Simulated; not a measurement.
# Zn2Cl2, PBE: a self-consistent calculation at fixed positions

Program: an electronic-structure code (development build), plane waves with its own PAW datasets. The cell is a known structure type with other elements put in, at an estimated volume. It was generated, and needn't be a real material.

## Input

Lengths are in Å, energies in eV and positions fractional. Keys for the starting density, mixing and convergence are left out.

```yaml
crystal:
  lattice:
    - [1.998675, 3.461806, 0.0]
    - [-1.998675, 3.461806, 0.0]
    - [0.0, 0.0, 6.398242]
  atoms:
    - { symbol: Zn, position: [0.33333, 0.33334, 0.0] }
    - { symbol: Zn, position: [0.66666, 0.66667, 0.5] }
    - { symbol: Cl, position: [0.33333, 0.33334, 0.3778] }
    - { symbol: Cl, position: [0.66666, 0.66667, 0.8778] }
kpoints:
  mp_grid: { grid: [5, 5, 3], shift: [0.0, 0.0, 0.5] }
magnetization:
  spin_polarized: false
scf:
  occupations: { method: fermi_dirac }
  lower_state_search: "off"
hamiltonian:
  pseudopotentials: { kind: paw }
  xc: pbe
basis:
  ecutwfc: 420
```

## Result

- Free energy: -8797.0600 eV per cell, -2199.2650 eV per atom (its zero depends on the PAW datasets)
- Energy extrapolated to zero smearing: -8797.0243 eV per cell
- Valence electrons: 38
- k-points at the start of the run: 10
- Spin: not polarised

Electrons near each atom are the smooth valence density's integral over a sphere (radii in Å: Zn 1.40, Cl 1.28). The spheres may overlap, only waves up to 11 Å⁻¹ are summed, and the values aren't ionic charges.

| Atom | Electrons |
|---|---|
| Zn 1 | 11.16 |
| Zn 2 | 11.16 |
| Cl 3 | 6.28 |
| Cl 4 | 6.28 |

Long-wave Fourier components of the smooth valence density, as its integral over the cell times exp(-iG·r), in electrons:

| h k l | d, Å | Re | Im |
|---|---|---|---|
| 0 1 0 | 3.462 | -13.1 | 0.00 |
| 1 0 0 | 3.462 | -13.1 | 0.00 |
| 1 1 0 | 3.462 | -13.1 | 0.00 |
| 0 0 2 | 3.199 | 17.7 | 7.59 |
| 0 1 1 | 3.045 | -4.26 | -10.3 |
| 0 1 -1 | 3.045 | 4.26 | -10.3 |
| 1 0 1 | 3.045 | -4.26 | -10.3 |
| 1 0 -1 | 3.045 | 4.26 | -10.3 |
| 1 1 1 | 3.045 | 4.26 | 10.3 |
| 1 1 -1 | 3.045 | -4.26 | 10.3 |
| 0 1 2 | 2.349 | -7.34 | -2.22 |
| 0 1 -2 | 2.349 | -7.34 | 2.22 |
| 1 0 2 | 2.349 | -7.34 | -2.22 |
| 1 0 -2 | 2.349 | -7.34 | 2.22 |

This state isn't known to be the ground state.
